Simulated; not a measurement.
# CmO2, r2SCAN +U with spin-orbit coupling: a self-consistent calculation at fixed positions

Program: an electronic-structure code (development build), plane waves with its own PAW datasets. The cell is a known structure type with other elements put in, at an estimated volume. It was generated, and needn't be a real material.

## Input

Lengths are in Å, energies in eV and positions fractional. Keys for the starting density, mixing and convergence are left out.

```yaml
crystal:
  lattice:
    - [0.0, 2.67168716, 2.67168716]
    - [2.67168716, 0.0, 2.67168716]
    - [2.67168716, 2.67168716, 0.0]
  atoms:
    - { symbol: Cm, position: [0.0, 0.0, 0.0] }
    - { symbol: O, position: [0.25, 0.25, 0.25] }
    - { symbol: O, position: [0.75, 0.75, 0.75] }
kpoints:
  mp_grid: { grid: [6, 6, 6], shift: [0.0, 0.0, 0.0] }
magnetization:
  noncollinear: true
  spin_orbit: true
scf:
  occupations: { method: fermi_dirac, width: 0.0176 }
hamiltonian:
  pseudopotentials: { kind: paw_fr }
  xc: r2scan
  hubbard:
    projectors: all-electron-ortho-atomic
    sites: [{ species: Cm, l: f, u_eff: 4.19 }]
basis:
  ecutwfc: 500
```

## Result

- Free energy: -17311.0545 eV per cell, -5770.3515 eV per atom (its zero depends on the PAW datasets)
- Energy extrapolated to zero smearing: -17311.0545 eV per cell
- Valence electrons: 30
- k-points at the start of the run: 16
- Spin: spinor wavefunctions, with every site's spin moment under 0.01 μB

Electrons near each atom are the smooth valence density's integral over a sphere (radii in Å: Cm 1.40, O 0.95). The spheres may overlap, only waves up to 11 Å⁻¹ are summed, and the values aren't ionic charges.

| Atom | Electrons |
|---|---|
| Cm 1 | 15.35 |
| O 2 | 5.78 |
| O 3 | 5.78 |

Eigenvalues of the Hubbard occupation matrices (spin and orbital together):

- Cm 1 5f: 0.05 0.05 0.07 0.07 0.07 0.07 0.14 0.14 1.00 1.00 1.00 1.00 1.00 1.00

Long-wave Fourier components of the smooth valence density, as its integral over the cell times exp(-iG·r), in electrons:

| h k l | d, Å | Re | Im |
|---|---|---|---|
| 0 0 1 | 3.085 | 9.72 | 0.00 |
| 0 1 0 | 3.085 | 9.72 | 0.00 |
| 1 0 0 | 3.085 | 9.72 | 0.00 |
| 1 1 1 | 3.085 | 9.72 | 0.00 |
| 0 1 1 | 2.672 | -0.16 | 0.00 |
| 1 0 1 | 2.672 | -0.16 | 0.00 |
| 1 1 0 | 2.672 | -0.16 | 0.00 |
| 0 1 -1 | 1.889 | 10.4 | 0.00 |
| 1 0 -1 | 1.889 | 10.4 | 0.00 |
| 1 1 2 | 1.889 | 10.4 | 0.00 |
| 1 2 1 | 1.889 | 10.4 | 0.00 |
| 1 -1 0 | 1.889 | 10.4 | 0.00 |
| 2 1 1 | 1.889 | 10.4 | 0.00 |
| 1 1 -1 | 1.611 | 3.25 | 0.00 |

A later search on this cell and these settings reached a state 1141 meV per atom lower, so the state above isn't the ground state. An open f shell has many self-consistent states, and a run often ends in a higher one.
